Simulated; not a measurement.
# CuFeF2, HSE06: a self-consistent calculation at fixed positions

Program: an electronic-structure code (development build), plane waves with its own PAW datasets. The cell is a known structure type with other elements put in, then strained and with its atoms displaced. It was generated, and needn't be a real material.

## Input

Lengths are in Å, energies in eV and positions fractional. Keys for the starting density, mixing and convergence are left out.

```yaml
crystal:
  lattice:
    - [0.835501, -3.017935, -0.054355]
    - [0.053049, 1.578867, -2.782725]
    - [5.703314, 3.034809, -0.057442]
  atoms:
    - { symbol: Cu, position: [0.090795, 0.047926, 0.003059], spin: 1.0 }
    - { symbol: Fe, position: [0.501825, 0.469684, 0.505222], spin: -4.0 }
    - { symbol: F, position: [0.075844, 0.826594, 0.327293], spin: 0.0 }
    - { symbol: F, position: [0.863208, 0.088035, 0.697714], spin: 0.0 }
kpoints:
  mp_grid: { grid: [4, 4, 2], shift: [0, 0, 0] }
magnetization:
  spin_polarized: true
scf:
  occupations: { method: fermi_dirac }
hamiltonian:
  pseudopotentials: { kind: paw }
  xc: hse06
basis:
  ecutwfc: 420
```

## Result

The hybrid ran on the mesh above. Its free energy and density were then corrected to a 6×6×3 mesh, by adding the change that a PBE run showed between the two meshes.

- Free energy: -12718.5650 eV per cell, -3179.6413 eV per atom (its zero depends on the PAW datasets)
- Valence electrons: 49
- k-points at the start of the run: 20
- Spin: collinear
- Total spin moment of the cell: about -3.8 μB

Electrons near each atom are the smooth valence density's integral over a sphere (radii in Å: Cu 1.40, Fe 1.40, F 0.96). The spheres may overlap, only waves up to 11 Å⁻¹ are summed, and the values aren't ionic charges. The spin moments are the program's own, from other spheres that don't overlap.

| Atom | Electrons | Spin moment, μB |
|---|---|---|
| Cu 1 | 18.43 | 0.01 |
| Fe 2 | 15.13 | -3.39 |
| F 3 | 6.77 | -0.07 |
| F 4 | 6.76 | -0.07 |

Long-wave Fourier components of the smooth valence density, as its integral over the cell times exp(-iG·r), in electrons:

| h k l | d, Å | Re | Im |
|---|---|---|---|
| 0 0 1 | 6.205 | -1.88 | 0.54 |
| 0 0 2 | 3.103 | 18.9 | -0.15 |
| 0 1 0 | 2.802 | 9.70 | -4.37 |
| 1 0 0 | 2.768 | 9.13 | -5.91 |
| 0 1 1 | 2.744 | 28.0 | -1.94 |
| 1 -1 -1 | 2.671 | 12.0 | -1.62 |
| 1 0 -1 | 2.646 | 24.7 | -6.29 |
| 1 -1 0 | 2.596 | 24.1 | -5.78 |
| 1 0 1 | 2.424 | 12.5 | -8.71 |
| 0 1 -1 | 2.398 | 13.9 | -4.46 |
| 1 -1 -2 | 2.332 | 14.8 | -4.84 |
| 0 1 2 | 2.293 | -6.52 | -6.43 |
| 1 0 -2 | 2.198 | -6.75 | -9.74 |
| 1 -1 1 | 2.189 | -5.41 | -0.06 |

This state isn't known to be the ground state. A hybrid can settle in a wrong state on a partly filled d or f shell, so these values are doubtful.
